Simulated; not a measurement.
# Au4P8Ba2, a composed functional: a self-consistent calculation at fixed positions

Program: an electronic-structure code (development build), plane waves with its own PAW datasets. The cell is a crystal's, with a point defect. It was generated, and needn't be a real material.

## Input

Lengths are in Å, energies in eV and positions fractional. Keys for the starting density, mixing and convergence are left out.

```yaml
crystal:
  lattice:
    - [-3.28256, 4.393882, -0.001866]
    - [3.311711, 0.016828, 10.870589]
    - [3.284345, 4.395194, 0.014995]
  atoms:
    - { symbol: Au, position: [0.281663, 0.576021, 0.980174] }
    - { symbol: Au, position: [0.953236, 0.928178, 0.288755] }
    - { symbol: P, position: [0.713577, 0.417154, 0.051088] }
    - { symbol: Au, position: [0.052427, 0.073153, 0.7303] }
    - { symbol: Ba, position: [0.122828, 0.254791, 0.143457] }
    - { symbol: Ba, position: [0.87735, 0.749155, 0.845539] }
    - { symbol: Au, position: [0.122342, 0.58826, 0.377169] }
    - { symbol: P, position: [0.497359, 0.593059, 0.508896] }
    - { symbol: P, position: [0.505208, 0.912359, 0.468896] }
    - { symbol: P, position: [0.382099, 0.90584, 0.154527] }
    - { symbol: P, position: [0.855005, 0.400048, 0.59804] }
    - { symbol: P, position: [0.506463, 0.410156, 0.486567] }
    - { symbol: P, position: [0.484003, 0.083577, 0.546947] }
    - { symbol: P, position: [0.581828, 0.095454, 0.896975] }
kpoints:
  mp_grid: { grid: [4, 2, 4], shift: [0.5, 0.5, 0.0] }
magnetization:
  spin_polarized: false
scf:
  occupations: { method: fermi_dirac, width: 0.0138 }
  lower_state_search: "off"
hamiltonian:
  pseudopotentials: { kind: paw }
  xc: { exchange: b88, correlation: none }
total_charge: 2
basis:
  ecutwfc: 420
```

## Result

- Free energy: -69977.9319 eV per cell, -4998.4237 eV per atom (its zero depends on the PAW datasets)
- Energy extrapolated to zero smearing: -69977.9289 eV per cell
- Valence electrons: 134
- k-points at the start of the run: 16
- Spin: not polarised

Electrons near each atom are the smooth valence density's integral over a sphere (radii in Å: Au 1.40, P 1.39, Ba 1.40). The spheres may overlap, only waves up to 11 Å⁻¹ are summed, and the values aren't ionic charges.

| Atom | Electrons |
|---|---|
| Au 1 | 18.24 |
| Au 2 | 17.97 |
| P 3 | 4.32 |
| Au 4 | 17.91 |
| Ba 5 | 7.30 |
| Ba 6 | 7.29 |
| Au 7 | 18.38 |
| P 8 | 4.69 |
| P 9 | 5.11 |
| P 10 | 4.92 |
| P 11 | 4.63 |
| P 12 | 4.79 |
| P 13 | 5.01 |
| P 14 | 4.62 |

Long-wave Fourier components of the smooth valence density, as its integral over the cell times exp(-iG·r), in electrons:

| h k l | d, Å | Re | Im |
|---|---|---|---|
| 0 1 0 | 10.862 | 0.86 | 13.0 |
| 0 2 0 | 5.431 | 34.8 | -20.9 |
| 0 1 1 | 5.121 | 5.76 | 6.55 |
| 1 -1 0 | 5.115 | 9.20 | 13.0 |
| 1 0 0 | 5.109 | 29.5 | -21.7 |
| 0 0 1 | 5.107 | -2.08 | -8.09 |
| 1 0 1 | 4.394 | -10.2 | -12.9 |
| 0 2 1 | 4.269 | 11.3 | -8.11 |
| 1 -2 0 | 4.260 | 35.4 | -5.86 |
| 1 1 0 | 4.251 | 18.7 | 19.5 |
| 0 1 -1 | 4.245 | -18.0 | -7.02 |
| 1 1 1 | 4.078 | 22.7 | 3.19 |
| 1 -1 1 | 4.069 | 4.93 | 18.7 |
| 0 3 0 | 3.621 | 5.45 | 21.9 |

This state isn't known to be the ground state.
